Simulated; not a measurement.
# BrCr, r2SCAN: a self-consistent calculation at fixed positions

Program: an electronic-structure code (development build), plane waves with its own PAW datasets. The system is an isolated atom, molecule or cluster in a periodic box.

## Input

Lengths are in Å, energies in eV and positions fractional. Keys for the starting density, mixing and convergence are left out.

```yaml
crystal:
  lattice:
    - [11.264086, 0.0, 0.0]
    - [0.0, 11.943074, 0.0]
    - [0.0, 0.0, 11.22656]
  atoms:
    - { symbol: Br, position: [0.656793, 0.607848, 0.856917] }
    - { symbol: Cr, position: [0.738637, 0.588239, 0.07456] }
kpoints:
  mp_grid: { grid: [1, 1, 1], shift: [0.0, 0.0, 0.0] }
magnetization:
  spin_polarized: false
scf:
  occupations: { method: fermi_dirac }
  lower_state_search: "off"
hamiltonian:
  pseudopotentials: { kind: paw }
  xc: r2scan
basis:
  ecutwfc: 500
```

## Result

- Free energy: -6169.0852 eV per cell, -3084.5426 eV per atom (its zero depends on the PAW datasets)
- Energy extrapolated to zero smearing: -6168.9498 eV per cell
- Valence electrons: 21
- k-points at the start of the run: 1
- Spin: not polarised

Electrons near each atom are the smooth valence density's integral over a sphere (radii in Å: Br 1.40, Cr 1.40). The spheres may overlap, only waves up to 11 Å⁻¹ are summed, and the values aren't ionic charges.

| Atom | Electrons |
|---|---|
| Br 1 | 6.00 |
| Cr 2 | 12.62 |

Long-wave Fourier components of the smooth valence density, as its integral over the cell times exp(-iG·r), in electrons:

| h k l | d, Å | Re | Im |
|---|---|---|---|
| 0 1 0 | 11.943 | -16.6 | 11.3 |
| 1 0 0 | 11.264 | -4.77 | 18.8 |
| 0 0 1 | 11.227 | 16.2 | -0.48 |
| 1 1 0 | 8.194 | -6.50 | -17.7 |
| 1 -1 0 | 8.194 | 13.7 | -12.3 |
| 0 1 1 | 8.180 | -13.1 | 9.49 |
| 0 1 -1 | 8.180 | -12.8 | 7.71 |
| 1 0 1 | 7.952 | -1.60 | 12.5 |
| 1 0 -1 | 7.952 | -4.53 | 17.1 |
| 1 1 1 | 6.619 | -5.72 | -11.6 |
| 1 1 -1 | 6.619 | -5.29 | -15.7 |
| 1 -1 1 | 6.619 | 7.17 | -8.96 |
| 1 -1 -1 | 6.619 | 13.1 | -11.3 |
| 0 2 0 | 5.971 | 6.63 | -16.4 |

This state isn't known to be the ground state.
